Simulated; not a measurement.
# RuAu, PBE: a self-consistent calculation at fixed positions

Program: an electronic-structure code (development build), plane waves with its own PAW datasets. The cell is a known structure type with other elements put in, at an estimated volume. It was generated, and needn't be a real material.

## Input

Lengths are in Å, energies in eV and positions fractional. Keys for the starting density, mixing and convergence are left out.

```yaml
crystal:
  lattice:
    - [3.119895, 0.0, 0.0]
    - [0.0, 3.119895, 0.0]
    - [0.0, 0.0, 3.119895]
  atoms:
    - { symbol: Ru, position: [0.0, 0.0, 0.0] }
    - { symbol: Au, position: [0.5, 0.5, 0.5] }
kpoints:
  mp_grid: { grid: [6, 6, 6], shift: [0.5, 0.5, 0.5] }
magnetization:
  spin_polarized: false
scf:
  occupations: { method: gaussian, width: 0.1127 }
  lower_state_search: "off"
hamiltonian:
  pseudopotentials: { kind: paw }
  xc: pbe
basis:
  ecutwfc: 420
```

## Result

- Free energy: -19026.7935 eV per cell, -9513.3968 eV per atom (its zero depends on the PAW datasets)
- Energy extrapolated to zero smearing: -19026.7865 eV per cell
- Valence electrons: 35
- k-points at the start of the run: 10
- Spin: not polarised

Electrons near each atom are the smooth valence density's integral over a sphere (radii in Å: Ru 1.40, Au 1.40). The spheres may overlap, only waves up to 11 Å⁻¹ are summed, and the values aren't ionic charges.

| Atom | Electrons |
|---|---|
| Ru 1 | 15.10 |
| Au 2 | 18.13 |

Long-wave Fourier components of the smooth valence density, as its integral over the cell times exp(-iG·r), in electrons:

| h k l | d, Å | Re | Im |
|---|---|---|---|
| 0 0 1 | 3.120 | -2.11 | 0.00 |
| 0 1 0 | 3.120 | -2.11 | 0.00 |
| 1 0 0 | 3.120 | -2.11 | 0.00 |
| 0 1 1 | 2.206 | 14.9 | 0.00 |
| 0 1 -1 | 2.206 | 14.9 | 0.00 |
| 1 0 1 | 2.206 | 14.9 | 0.00 |
| 1 0 -1 | 2.206 | 14.9 | 0.00 |
| 1 1 0 | 2.206 | 14.9 | 0.00 |
| 1 -1 0 | 2.206 | 14.9 | 0.00 |
| 1 1 1 | 1.801 | -1.02 | 0.00 |
| 1 1 -1 | 1.801 | -1.02 | 0.00 |
| 1 -1 1 | 1.801 | -1.02 | 0.00 |
| 1 -1 -1 | 1.801 | -1.02 | 0.00 |
| 0 0 2 | 1.560 | 7.69 | 0.00 |

This state isn't known to be the ground state.
